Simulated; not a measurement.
# Mg3Al6, PBE: a self-consistent calculation at fixed positions

Program: an electronic-structure code (development build), plane waves with its own PAW datasets. The cell is a known structure type with other elements put in, then strained and with its atoms displaced. It was generated, and needn't be a real material.

## Input

Lengths are in Å, energies in eV and positions fractional. Keys for the starting density, mixing and convergence are left out.

```yaml
crystal:
  lattice:
    - [4.857694, 0.127026, 0.041545]
    - [-2.318839, 4.153519, -0.120556]
    - [0.057871, -0.160496, 6.78994]
  atoms:
    - { symbol: Mg, position: [0.542804, 0.510054, 0.161153] }
    - { symbol: Mg, position: [0.024188, 0.514301, 0.863266] }
    - { symbol: Mg, position: [0.502221, 0.957575, 0.503908] }
    - { symbol: Al, position: [0.857694, 0.104833, 0.18207] }
    - { symbol: Al, position: [0.701243, 0.843643, 0.799213] }
    - { symbol: Al, position: [0.800149, 0.666338, 0.490105] }
    - { symbol: Al, position: [0.214034, 0.843581, 0.156514] }
    - { symbol: Al, position: [0.283911, 0.129998, 0.819526] }
    - { symbol: Al, position: [0.224348, 0.38108, 0.499408] }
kpoints:
  mp_grid: { grid: [4, 4, 3], shift: [0.0, 0.0, 0.5] }
magnetization:
  spin_polarized: false
scf:
  occupations: { method: fermi_dirac }
  lower_state_search: "off"
hamiltonian:
  pseudopotentials: { kind: paw }
  xc: pbe
basis:
  ecutwfc: 420
```

## Result

- Free energy: -8992.1384 eV per cell, -999.1265 eV per atom (its zero depends on the PAW datasets)
- Energy extrapolated to zero smearing: -8992.0713 eV per cell
- Valence electrons: 48
- k-points at the start of the run: 26
- Spin: not polarised

Electrons near each atom are the smooth valence density's integral over a sphere (radii in Å: Mg 1.40, Al 1.40). The spheres may overlap, only waves up to 11 Å⁻¹ are summed, and the values aren't ionic charges.

| Atom | Electrons |
|---|---|
| Mg 1 | 9.38 |
| Mg 2 | 9.36 |
| Mg 3 | 9.54 |
| Al 4 | 2.28 |
| Al 5 | 2.41 |
| Al 6 | 2.43 |
| Al 7 | 2.33 |
| Al 8 | 2.34 |
| Al 9 | 2.34 |

Long-wave Fourier components of the smooth valence density, as its integral over the cell times exp(-iG·r), in electrons:

| h k l | d, Å | Re | Im |
|---|---|---|---|
| 0 0 1 | 6.783 | 0.98 | -0.49 |
| 1 0 0 | 4.303 | -6.93 | 0.70 |
| 0 1 0 | 4.209 | -6.55 | 4.15 |
| 1 -1 0 | 4.111 | -5.62 | 1.54 |
| 0 1 -1 | 3.656 | -14.1 | -2.31 |
| 1 0 -1 | 3.647 | 6.03 | -10.8 |
| 1 0 1 | 3.621 | 11.1 | 10.6 |
| 1 -1 1 | 3.579 | 3.72 | -13.7 |
| 0 1 1 | 3.502 | -14.3 | -0.43 |
| 1 -1 -1 | 3.456 | 6.68 | 7.93 |
| 0 0 2 | 3.392 | 2.68 | 0.12 |
| 0 1 -2 | 2.705 | 9.58 | 2.59 |
| 1 0 -2 | 2.674 | -7.39 | -13.2 |
| 1 -1 2 | 2.668 | -9.69 | -9.53 |

This state isn't known to be the ground state.
